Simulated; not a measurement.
# RbAg2Sn2, r2SCAN: a self-consistent calculation at fixed positions

Program: an electronic-structure code (development build), plane waves with its own PAW datasets. The cell is a known structure type with other elements put in, at an estimated volume, with no exact symmetry. It was generated, and needn't be a real material.

## Input

Lengths are in Å, energies in eV and positions fractional. Keys for the starting density, mixing and convergence are left out.

```yaml
crystal:
  lattice:
    - [0.01690215, 4.98712439, -0.01863263]
    - [5.05196625, 0.01690215, -0.00082135]
    - [2.53540337, 2.52399737, -5.93834589]
  atoms:
    - { symbol: Rb, position: [0.002755, 0.992638, 0.014687] }
    - { symbol: Ag, position: [0.75223, 0.233465, 0.515195] }
    - { symbol: Ag, position: [0.260673, 0.738508, 0.509951] }
    - { symbol: Sn, position: [0.374191, 0.381783, 0.249771] }
    - { symbol: Sn, position: [0.632343, 0.627199, 0.746835] }
kpoints:
  mp_grid: { grid: [4, 4, 3], shift: [0.5, 0.0, 0.5] }
magnetization:
  spin_polarized: false
scf:
  occupations: { method: fermi_dirac }
  lower_state_search: "off"
hamiltonian:
  pseudopotentials: { kind: paw }
  xc: r2scan
basis:
  ecutwfc: 500
```

## Result

- Free energy: -30563.3792 eV per cell, -6112.6758 eV per atom (its zero depends on the PAW datasets)
- Energy extrapolated to zero smearing: -30563.3357 eV per cell
- Valence electrons: 75
- k-points at the start of the run: 24
- Spin: not polarised

Electrons near each atom are the smooth valence density's integral over a sphere (radii in Å: Rb 1.40, Ag 1.40, Sn 1.40). The spheres may overlap, only waves up to 11 Å⁻¹ are summed, and the values aren't ionic charges.

| Atom | Electrons |
|---|---|
| Rb 1 | 7.48 |
| Ag 2 | 17.99 |
| Ag 3 | 17.99 |
| Sn 4 | 12.16 |
| Sn 5 | 12.20 |

Long-wave Fourier components of the smooth valence density, as its integral over the cell times exp(-iG·r), in electrons:

| h k l | d, Å | Re | Im |
|---|---|---|---|
| 0 0 1 | 5.928 | -27.0 | 2.03 |
| 0 1 1 | 4.648 | -8.75 | -0.03 |
| 0 1 0 | 4.647 | -8.85 | 0.77 |
| 1 0 1 | 4.609 | -9.06 | -0.56 |
| 1 0 0 | 4.585 | -9.52 | 0.24 |
| 1 1 1 | 3.561 | -4.59 | -0.14 |
| 1 -1 0 | 3.537 | -4.39 | 3.44 |
| 0 1 2 | 3.113 | 16.1 | -0.66 |
| 0 1 -1 | 3.112 | 15.2 | 0.01 |
| 1 0 2 | 3.109 | 16.2 | -0.89 |
| 1 0 -1 | 3.086 | 17.6 | -0.01 |
| 1 1 2 | 3.060 | 29.6 | -3.48 |
| 1 1 0 | 3.045 | 29.5 | 1.34 |
| 1 -1 1 | 3.044 | 29.7 | -5.92 |

This state isn't known to be the ground state.
